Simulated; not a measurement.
# As2B6, PBEsol: a self-consistent calculation at fixed positions

Program: an electronic-structure code (development build), plane waves with its own PAW datasets. The cell is a known structure type with other elements put in, at an estimated volume. It was generated, and needn't be a real material.

## Input

Lengths are in Å, energies in eV and positions fractional. Keys for the starting density, mixing and convergence are left out.

```yaml
crystal:
  lattice:
    - [3.890727, 0.0, 0.0]
    - [-1.945364, 3.369471, 0.0]
    - [0.0, 0.0, 6.898133]
  atoms:
    - { symbol: As, position: [0.3333, 0.6667, 0.25] }
    - { symbol: As, position: [0.6666, 0.3333, 0.75] }
    - { symbol: B, position: [0.0, 0.0, 0.25] }
    - { symbol: B, position: [0.0, 0.0, 0.75] }
    - { symbol: B, position: [0.3333, 0.6667, 0.5833] }
    - { symbol: B, position: [0.6666, 0.3333, 0.0833] }
    - { symbol: B, position: [0.3333, 0.6667, 0.9167] }
    - { symbol: B, position: [0.6667, 0.3334, 0.4167] }
kpoints:
  mp_grid: { grid: [5, 5, 3], shift: [0.0, 0.0, 0.5] }
magnetization:
  spin_polarized: false
scf:
  occupations: { method: gaussian, width: 0.2142 }
  lower_state_search: "off"
hamiltonian:
  pseudopotentials: { kind: paw }
  xc: pbesol
basis:
  ecutwfc: 420
```

## Result

- Free energy: -10525.7344 eV per cell, -1315.7168 eV per atom (its zero depends on the PAW datasets)
- Energy extrapolated to zero smearing: -10525.6821 eV per cell
- Valence electrons: 48
- k-points at the start of the run: 38
- Spin: not polarised

Electrons near each atom are the smooth valence density's integral over a sphere (radii in Å: As 1.40, B 1.15). The spheres may overlap, only waves up to 11 Å⁻¹ are summed, and the values aren't ionic charges.

| Atom | Electrons |
|---|---|
| As 1 | 14.37 |
| As 2 | 14.37 |
| B 3 | 2.48 |
| B 4 | 2.48 |
| B 5 | 2.36 |
| B 6 | 2.36 |
| B 7 | 2.36 |
| B 8 | 2.36 |

Long-wave Fourier components of the smooth valence density, as its integral over the cell times exp(-iG·r), in electrons:

| h k l | d, Å | Re | Im |
|---|---|---|---|
| 0 0 2 | 3.449 | -21.7 | 0.00 |
| 0 1 0 | 3.369 | -10.6 | 0.00 |
| 1 -1 0 | 3.369 | -10.6 | 0.00 |
| 1 0 0 | 3.369 | -10.6 | 0.00 |
| 0 1 1 | 3.028 | 15.2 | 0.00 |
| 0 1 -1 | 3.028 | -15.2 | 0.00 |
| 1 -1 1 | 3.028 | 15.2 | 0.00 |
| 1 -1 -1 | 3.028 | -15.2 | 0.00 |
| 1 0 1 | 3.028 | -15.2 | -0.01 |
| 1 0 -1 | 3.028 | 15.2 | 0.00 |
| 0 1 2 | 2.410 | 6.15 | 0.00 |
| 0 1 -2 | 2.410 | 6.15 | 0.00 |
| 1 -1 2 | 2.410 | 6.15 | 0.00 |
| 1 -1 -2 | 2.410 | 6.15 | 0.00 |

This state isn't known to be the ground state.
